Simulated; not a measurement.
# Cs4F4, r2SCAN: a self-consistent calculation at fixed positions

Program: an electronic-structure code (development build), plane waves with its own PAW datasets. The cell is strained, with displaced atoms. It was generated, and needn't be a real material.

## Input

Lengths are in Å, energies in eV and positions fractional. Keys for the starting density, mixing and convergence are left out.

```yaml
crystal:
  lattice:
    - [-2.996629, 3.015285, 6.010668]
    - [3.014277, -3.000704, 6.012201]
    - [3.00143, 3.003971, 0.008057]
  atoms:
    - { symbol: Cs, position: [0.026249, 0.994553, 0.980143] }
    - { symbol: Cs, position: [0.993708, 0.490117, 0.504669] }
    - { symbol: Cs, position: [0.504124, 0.017728, 0.499061] }
    - { symbol: Cs, position: [0.510973, 0.479701, 0.002451] }
    - { symbol: F, position: [0.266749, 0.232082, 0.983502] }
    - { symbol: F, position: [0.248369, 0.736426, 0.543363] }
    - { symbol: F, position: [0.755456, 0.242201, 0.528313] }
    - { symbol: F, position: [0.752437, 0.751365, 0.009234] }
kpoints:
  mp_grid: { grid: [3, 3, 4], shift: [0.5, 0.5, 0.0] }
magnetization:
  spin_polarized: false
scf:
  occupations: { method: fermi_dirac, width: 0.0734 }
  lower_state_search: "off"
hamiltonian:
  pseudopotentials: { kind: paw }
  xc: r2scan
basis:
  ecutwfc: 500
```

## Result

- Free energy: -25993.8214 eV per cell, -3249.2277 eV per atom (its zero depends on the PAW datasets)
- Energy extrapolated to zero smearing: -25993.8214 eV per cell
- Valence electrons: 64
- k-points at the start of the run: 19
- Spin: not polarised

Electrons near each atom are the smooth valence density's integral over a sphere (radii in Å: Cs 1.40, F 0.96). The spheres may overlap, only waves up to 11 Å⁻¹ are summed, and the values aren't ionic charges.

| Atom | Electrons |
|---|---|
| Cs 1 | 6.70 |
| Cs 2 | 6.70 |
| Cs 3 | 6.71 |
| Cs 4 | 6.70 |
| F 5 | 6.71 |
| F 6 | 6.70 |
| F 7 | 6.71 |
| F 8 | 6.69 |

Long-wave Fourier components of the smooth valence density, as the integral over the cell of the density times exp(-iG·r), in electrons:

| h k l | d, Å | Re | Im |
|---|---|---|---|
| 0 1 0 | 6.944 | 0.64 | -1.82 |
| 1 0 0 | 6.942 | -0.40 | -0.17 |
| 1 1 0 | 6.011 | -0.01 | 0.63 |
| 1 -1 0 | 4.252 | -0.28 | -2.69 |
| 0 0 1 | 4.246 | 0.27 | 3.81 |
| 1 0 1 | 3.627 | 0.76 | -0.01 |
| 1 2 0 | 3.626 | -1.53 | 0.39 |
| 0 1 1 | 3.625 | 1.37 | 0.95 |
| 2 1 0 | 3.625 | 0.95 | -2.42 |
| 0 1 -1 | 3.620 | 0.56 | 0.13 |
| 1 0 -1 | 3.618 | -2.51 | -1.40 |
| 1 1 1 | 3.475 | -8.37 | 1.77 |
| 0 2 0 | 3.472 | -8.56 | -1.98 |
| 2 0 0 | 3.471 | -8.68 | 0.05 |

This state isn't known to be the ground state.
